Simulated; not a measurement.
# BiLa, HSE06: a self-consistent calculation at fixed positions

Program: an electronic-structure code (development build), plane waves with its own PAW datasets. The cell is a known structure type with other elements put in, at an estimated volume. It was generated, and needn't be a real material.

## Input

Lengths are in Å, energies in eV and positions fractional. Keys for the starting density, mixing and convergence are left out.

```yaml
crystal:
  lattice:
    - [4.138402, 0.0, 0.0]
    - [0.0, 4.138402, 0.0]
    - [0.0, 0.0, 4.138402]
  atoms:
    - { symbol: Bi, position: [0.0, 0.0, 0.0] }
    - { symbol: La, position: [0.5, 0.5, 0.5] }
kpoints:
  mp_grid: { grid: [3, 3, 3], shift: [0, 0, 0] }
magnetization:
  spin_polarized: false
scf:
  occupations: { method: fermi_dirac, width: 0.0119 }
hamiltonian:
  pseudopotentials: { kind: paw }
  xc: hse06
basis:
  ecutwfc: 420
```

## Result

The hybrid ran on the mesh above. Its free energy and density were then corrected to a 4×4×4 mesh, by adding the change that a PBE run showed between the two meshes.

- Free energy: -18656.7449 eV per cell, -9328.3725 eV per atom (its zero depends on the PAW datasets)
- Valence electrons: 26
- k-points at the start of the run: 4
- Spin: not polarised

Electrons near each atom are the smooth valence density's integral over a sphere (radii in Å: Bi 1.40, La 1.40). The spheres may overlap, only waves up to 11 Å⁻¹ are summed, and the values aren't ionic charges.

| Atom | Electrons |
|---|---|
| Bi 1 | 12.98 |
| La 2 | 8.04 |

Long-wave Fourier components of the smooth valence density, as its integral over the cell times exp(-iG·r), in electrons:

| h k l | d, Å | Re | Im |
|---|---|---|---|
| 0 0 1 | 4.138 | 4.60 | 0.00 |
| 0 1 0 | 4.138 | 4.60 | 0.00 |
| 1 0 0 | 4.138 | 4.60 | 0.00 |
| 0 1 1 | 2.926 | 11.5 | 0.00 |
| 0 1 -1 | 2.926 | 11.5 | 0.00 |
| 1 0 1 | 2.926 | 11.5 | 0.00 |
| 1 0 -1 | 2.926 | 11.5 | 0.00 |
| 1 1 0 | 2.926 | 11.5 | 0.00 |
| 1 -1 0 | 2.926 | 11.5 | 0.00 |
| 1 1 1 | 2.389 | 3.15 | 0.00 |
| 1 1 -1 | 2.389 | 3.15 | 0.00 |
| 1 -1 1 | 2.389 | 3.15 | 0.00 |
| 1 -1 -1 | 2.389 | 3.15 | 0.00 |
| 0 0 2 | 2.069 | 6.01 | 0.00 |

This state isn't known to be the ground state.
